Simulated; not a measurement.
# K2OsO2Cl4, PBE with spin-orbit coupling: a self-consistent calculation at fixed positions

Program: an electronic-structure code (development build), plane waves with its own PAW datasets. The cell matches entry 2310430 of the Crystallography Open Database, at 1.021 times its volume per atom.

## Input

Lengths are in Å, energies in eV and positions fractional. Keys for the starting density, mixing and convergence are left out.

```yaml
crystal:
  lattice:
    - [-3.51963, 3.51963, 4.406208]
    - [3.51963, -3.51963, 4.406208]
    - [3.51963, 3.51963, -4.406208]
  atoms:
    - { symbol: K, position: [0.75, 0.25, 0.5] }
    - { symbol: K, position: [0.25, 0.75, 0.5] }
    - { symbol: Os, position: [0.0, 0.0, 0.0] }
    - { symbol: O, position: [0.1999, 0.1999, 0.0] }
    - { symbol: O, position: [0.8001, 0.8001, 0.0] }
    - { symbol: Cl, position: [0.2406, 0.2406, 0.4812] }
    - { symbol: Cl, position: [0.2406, 0.7594, 0.0] }
    - { symbol: Cl, position: [0.7594, 0.7594, 0.5188] }
    - { symbol: Cl, position: [0.7594, 0.2406, 0.0] }
kpoints:
  mp_grid: { grid: [4, 4, 4], shift: [0.5, 0.5, 0.5] }
magnetization:
  noncollinear: true
  spin_orbit: true
scf:
  occupations: { method: fermi_dirac }
hamiltonian:
  pseudopotentials: { kind: paw_fr }
  xc: pbe
basis:
  ecutwfc: 420
```

## Result

- Free energy: -19949.1641 eV per cell, -2216.5738 eV per atom (its zero depends on the PAW datasets)
- Energy extrapolated to zero smearing: -19949.1637 eV per cell
- Valence electrons: 74
- k-points at the start of the run: 11
- Spin: spinor wavefunctions, with every site's spin moment under 0.01 μB

Electrons near each atom are the smooth valence density's integral over a sphere (radii in Å: K 1.40, Os 1.40, O 0.95, Cl 1.28). The spheres may overlap, only waves up to 11 Å⁻¹ are summed, and the values aren't ionic charges.

| Atom | Electrons |
|---|---|
| K 1 | 7.80 |
| K 2 | 7.80 |
| Os 3 | 15.72 |
| O 4 | 5.64 |
| O 5 | 5.64 |
| Cl 6 | 6.25 |
| Cl 7 | 6.25 |
| Cl 8 | 6.25 |
| Cl 9 | 6.25 |

Long-wave Fourier components of the smooth valence density, as its integral over the cell times exp(-iG·r), in electrons:

| h k l | d, Å | Re | Im |
|---|---|---|---|
| 0 1 0 | 5.500 | 17.8 | 0.00 |
| 0 1 -1 | 5.500 | 17.8 | 0.00 |
| 1 0 0 | 5.500 | 17.8 | 0.00 |
| 1 0 -1 | 5.500 | 17.8 | 0.00 |
| 0 0 1 | 4.978 | 9.55 | 0.00 |
| 1 -1 0 | 4.978 | 9.55 | 0.00 |
| 1 1 -1 | 4.406 | 10.7 | 0.00 |
| 1 -1 1 | 3.520 | 14.3 | 0.00 |
| 1 -1 -1 | 3.520 | 14.3 | 0.00 |
| 0 2 -1 | 3.299 | 13.0 | 0.00 |
| 1 1 0 | 3.299 | 13.0 | 0.00 |
| 1 1 -2 | 3.299 | 13.0 | 0.00 |
| 2 0 -1 | 3.299 | 13.0 | 0.00 |
| 0 1 1 | 2.965 | 10.6 | 0.00 |

This state isn't known to be the ground state.
